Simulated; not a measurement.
# Mn3ZnN, r2SCAN: a self-consistent calculation at fixed positions

Program: an electronic-structure code (development build), plane waves with its own PAW datasets. The cell matches entry 1009051 of the Crystallography Open Database, at 1.026 times its volume per atom.

## Input

Lengths are in Å, energies in eV and positions fractional. Keys for the starting density, mixing and convergence are left out.

```yaml
crystal:
  lattice:
    - [3.935601, 0.0, 0.0]
    - [0.0, 3.935601, 0.0]
    - [0.0, 0.0, 3.935601]
  atoms:
    - { symbol: Mn, position: [0.0, 0.5, 0.5] }
    - { symbol: Mn, position: [0.5, 0.0, 0.5] }
    - { symbol: Mn, position: [0.5, 0.5, 0.0] }
    - { symbol: Zn, position: [0.0, 0.0, 0.0] }
    - { symbol: "N", position: [0.5, 0.5, 0.5] }
kpoints:
  mp_grid: { grid: [5, 5, 5], shift: [0.0, 0.0, 0.0] }
magnetization:
  spin_polarized: false
scf:
  occupations: { method: fermi_dirac }
  lower_state_search: "off"
hamiltonian:
  pseudopotentials: { kind: paw }
  xc: r2scan
basis:
  ecutwfc: 500
```

## Result

- Free energy: -15420.8240 eV per cell, -3084.1648 eV per atom (its zero depends on the PAW datasets)
- Energy extrapolated to zero smearing: -15420.6807 eV per cell
- Valence electrons: 62
- k-points at the start of the run: 10
- Spin: not polarised

Electrons near each atom are the smooth valence density's integral over a sphere (radii in Å: Mn 1.40, Zn 1.40, N 1.02). The spheres may overlap, only waves up to 11 Å⁻¹ are summed, and the values aren't ionic charges.

| Atom | Electrons |
|---|---|
| Mn 1 | 14.81 |
| Mn 2 | 14.81 |
| Mn 3 | 14.81 |
| Zn 4 | 11.33 |
| N 5 | 5.13 |

Long-wave Fourier components of the smooth valence density, as its integral over the cell times exp(-iG·r), in electrons:

| h k l | d, Å | Re | Im |
|---|---|---|---|
| 0 0 1 | 3.936 | -6.21 | 0.00 |
| 0 1 0 | 3.936 | -6.21 | 0.00 |
| 1 0 0 | 3.936 | -6.21 | 0.00 |
| 0 1 1 | 2.783 | 1.27 | 0.00 |
| 0 1 -1 | 2.783 | 1.27 | 0.00 |
| 1 0 1 | 2.783 | 1.27 | 0.00 |
| 1 0 -1 | 2.783 | 1.27 | 0.00 |
| 1 1 0 | 2.783 | 1.27 | 0.00 |
| 1 -1 0 | 2.783 | 1.27 | 0.00 |
| 1 1 1 | 2.272 | 29.8 | 0.00 |
| 1 1 -1 | 2.272 | 29.8 | 0.00 |
| 1 -1 1 | 2.272 | 29.8 | 0.00 |
| 1 -1 -1 | 2.272 | 29.8 | 0.00 |
| 0 0 2 | 1.968 | 30.4 | 0.00 |

This state isn't known to be the ground state.
